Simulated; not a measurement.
# TiO, PBE: a self-consistent calculation at fixed positions

Program: an electronic-structure code (development build), plane waves with its own PAW datasets. The cell is a known structure type with other elements put in, at an estimated volume. It was generated, and needn't be a real material.

## Input

Lengths are in Å, energies in eV and positions fractional. Keys for the starting density, mixing and convergence are left out.

```yaml
crystal:
  lattice:
    - [0.0, 2.44440256, 2.44440256]
    - [2.44440256, 0.0, 2.44440256]
    - [2.44440256, 2.44440256, 0.0]
  atoms:
    - { symbol: Ti, position: [0.0, 0.0, 0.0], spin: 2.0 }
    - { symbol: O, position: [0.25, 0.25, 0.25] }
kpoints:
  mp_grid: { grid: [6, 6, 6], shift: [0.0, 0.0, 0.0] }
magnetization:
  spin_polarized: true
scf:
  occupations: { method: gaussian, width: 0.0137 }
  lower_state_search: "off"
hamiltonian:
  pseudopotentials: { kind: paw }
  xc: pbe
basis:
  ecutwfc: 420
```

## Result

- Free energy: -3068.6677 eV per cell, -1534.3339 eV per atom (its zero depends on the PAW datasets)
- Energy extrapolated to zero smearing: -3068.6676 eV per cell
- Valence electrons: 18
- k-points at the start of the run: 16
- Spin: collinear
- Total spin moment of the cell: about 0.2 μB

Electrons near each atom are the smooth valence density's integral over a sphere (radii in Å: Ti 1.40, O 0.95). The spheres may overlap, only waves up to 11 Å⁻¹ are summed, and the values aren't ionic charges. The spin moments are the program's own, from other spheres that don't overlap.

| Atom | Electrons | Spin moment, μB |
|---|---|---|
| Ti 1 | 10.90 | 0.18 |
| O 2 | 5.66 | 0.00 |

Long-wave Fourier components of the smooth valence density, as its integral over the cell times exp(-iG·r), in electrons:

| h k l | d, Å | Re | Im |
|---|---|---|---|
| 0 0 1 | 2.823 | 6.92 | -4.23 |
| 0 1 0 | 2.823 | 6.92 | -4.23 |
| 1 0 0 | 2.823 | 6.92 | -4.23 |
| 1 1 1 | 2.823 | 6.92 | 4.23 |
| 0 1 1 | 2.444 | 2.22 | 0.00 |
| 1 0 1 | 2.444 | 2.22 | 0.00 |
| 1 1 0 | 2.444 | 2.22 | 0.00 |
| 0 1 -1 | 1.728 | 6.34 | 0.00 |
| 1 0 -1 | 1.728 | 6.34 | 0.00 |
| 1 1 2 | 1.728 | 6.34 | 0.00 |
| 1 -1 0 | 1.728 | 6.34 | 0.00 |
| 1 2 1 | 1.728 | 6.34 | 0.00 |
| 2 1 1 | 1.728 | 6.34 | 0.00 |
| 0 1 2 | 1.474 | 2.89 | 1.68 |

This state isn't known to be the ground state.
